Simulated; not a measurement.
# La2Ge6Er, r2SCAN: a self-consistent calculation at fixed positions

Program: an electronic-structure code (development build), plane waves with its own PAW datasets. The cell is a known structure type with other elements put in, then strained and with its atoms displaced. It was generated, and needn't be a real material.

## Input

Lengths are in Å, energies in eV and positions fractional. Keys for the starting density, mixing and convergence are left out.

```yaml
crystal:
  lattice:
    - [4.316565, -0.10991, -0.114889]
    - [2.437517, -11.025655, 0.072868]
    - [0.121101, 0.054066, -4.240361]
  atoms:
    - { symbol: La, position: [0.156339, 0.670592, 0.985875] }
    - { symbol: La, position: [0.827503, 0.335633, 0.002955] }
    - { symbol: Ge, position: [0.068496, 0.884527, 0.51152] }
    - { symbol: Ge, position: [0.960767, 0.107787, 0.501972] }
    - { symbol: Ge, position: [0.439874, 0.103036, 0.998772] }
    - { symbol: Ge, position: [0.550169, 0.889464, 0.002484] }
    - { symbol: Ge, position: [0.298312, 0.428623, 0.490939] }
    - { symbol: Ge, position: [0.706433, 0.575702, 0.480028] }
    - { symbol: Er, position: [0.994588, 0.000945, 0.004306] }
kpoints:
  mp_grid: { grid: [4, 2, 4], shift: [0.5, 0.5, 0.0] }
magnetization:
  spin_polarized: false
scf:
  occupations: { method: gaussian, width: 0.0899 }
  lower_state_search: standard
hamiltonian:
  pseudopotentials: { kind: paw }
  xc: r2scan
basis:
  ecutwfc: 500
```

## Result

- Free energy: -50443.5346 eV per cell, -5604.8372 eV per atom (its zero depends on the PAW datasets)
- Energy extrapolated to zero smearing: -50443.5173 eV per cell
- Valence electrons: 128
- k-points at the start of the run: 16
- Spin: not polarised

Electrons near each atom are the smooth valence density's integral over a sphere (radii in Å: La 1.40, Ge 1.40, Er 1.40). The spheres may overlap, only waves up to 11 Å⁻¹ are summed, and the values aren't ionic charges.

| Atom | Electrons |
|---|---|
| La 1 | 8.21 |
| La 2 | 8.18 |
| Ge 3 | 13.26 |
| Ge 4 | 13.29 |
| Ge 5 | 13.32 |
| Ge 6 | 13.28 |
| Ge 7 | 12.95 |
| Ge 8 | 12.93 |
| Er 9 | 21.23 |

Long-wave Fourier components of the smooth valence density, as its integral over the cell times exp(-iG·r), in electrons:

| h k l | d, Å | Re | Im |
|---|---|---|---|
| 0 1 0 | 10.957 | 28.9 | 1.41 |
| 0 2 0 | 5.479 | 35.7 | 0.13 |
| 1 1 0 | 4.269 | 19.6 | -1.79 |
| 0 0 1 | 4.234 | 7.51 | -1.23 |
| 1 0 0 | 4.185 | 17.3 | -1.62 |
| 0 1 -1 | 3.986 | 32.0 | -2.02 |
| 0 1 1 | 3.915 | 30.9 | 1.58 |
| 1 2 0 | 3.797 | 17.5 | -1.71 |
| 0 3 0 | 3.652 | 2.95 | -2.25 |
| 1 -1 0 | 3.629 | 20.2 | -1.48 |
| 0 2 -1 | 3.395 | 0.32 | 2.00 |
| 0 2 1 | 3.308 | -0.63 | -1.23 |
| 1 3 0 | 3.155 | -0.50 | 1.42 |
| 1 1 1 | 3.085 | -15.8 | 1.52 |

This state isn't known to be the ground state.
